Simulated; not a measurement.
# ZnTe6Sn, PBE: a self-consistent calculation at fixed positions

Program: an electronic-structure code (development build), plane waves with its own PAW datasets. The cell is a known structure type with other elements put in, then strained and with its atoms displaced. It was generated, and needn't be a real material.

## Input

Lengths are in Å, energies in eV and positions fractional. Keys for the starting density, mixing and convergence are left out.

```yaml
crystal:
  lattice:
    - [7.010705, 0.039906, 0.033131]
    - [-3.470793, 6.036779, -0.037144]
    - [-3.464613, 1.978, 6.111176]
  atoms:
    - { symbol: Zn, position: [0.52254, 0.502556, 0.468435] }
    - { symbol: Te, position: [0.42354, 0.996104, 0.222091] }
    - { symbol: Te, position: [0.049095, 0.186578, 0.291561] }
    - { symbol: Te, position: [0.792373, 0.572228, 0.25881] }
    - { symbol: Te, position: [0.616812, 0.033591, 0.732935] }
    - { symbol: Te, position: [0.959366, 0.792946, 0.725197] }
    - { symbol: Te, position: [0.189093, 0.445784, 0.711194] }
    - { symbol: Sn, position: [0.018058, 0.000725, 0.011321] }
kpoints:
  mp_grid: { grid: [3, 3, 3], shift: [0.0, 0.5, 0.0] }
magnetization:
  spin_polarized: false
scf:
  occupations: { method: fermi_dirac }
  lower_state_search: "off"
hamiltonian:
  pseudopotentials: { kind: paw }
  xc: pbe
basis:
  ecutwfc: 420
```

## Result

- Free energy: -51219.8530 eV per cell, -6402.4816 eV per atom (its zero depends on the PAW datasets)
- Energy extrapolated to zero smearing: -51219.7301 eV per cell
- Valence electrons: 122
- k-points at the start of the run: 14
- Spin: not polarised

Electrons near each atom are the smooth valence density's integral over a sphere (radii in Å: Zn 1.40, Te 1.40, Sn 1.40). The spheres may overlap, only waves up to 11 Å⁻¹ are summed, and the values aren't ionic charges.

| Atom | Electrons |
|---|---|
| Zn 1 | 10.91 |
| Te 2 | 14.08 |
| Te 3 | 14.00 |
| Te 4 | 14.03 |
| Te 5 | 14.02 |
| Te 6 | 13.96 |
| Te 7 | 13.93 |
| Sn 8 | 12.55 |

Long-wave Fourier components of the smooth valence density, as its integral over the cell times exp(-iG·r), in electrons:

| h k l | d, Å | Re | Im |
|---|---|---|---|
| 0 0 1 | 6.134 | -7.50 | -2.94 |
| 1 0 0 | 5.796 | 13.6 | 2.79 |
| 0 1 0 | 5.765 | 11.8 | -0.41 |
| 1 -1 -1 | 5.717 | 14.8 | 2.35 |
| 1 -1 0 | 5.075 | 15.2 | -2.89 |
| 1 0 -1 | 5.072 | 10.8 | -6.63 |
| 0 1 1 | 5.043 | 13.0 | 1.40 |
| 1 0 1 | 3.681 | 14.4 | 2.36 |
| 0 1 -1 | 3.676 | 30.0 | 2.06 |
| 1 -1 -2 | 3.639 | 24.0 | -9.91 |
| 1 1 0 | 3.516 | -10.3 | 0.91 |
| 2 -1 -1 | 3.505 | -14.6 | 1.30 |
| 1 -2 -1 | 3.482 | -6.46 | -3.51 |
| 1 -1 1 | 3.159 | -16.1 | -9.15 |

This state isn't known to be the ground state.
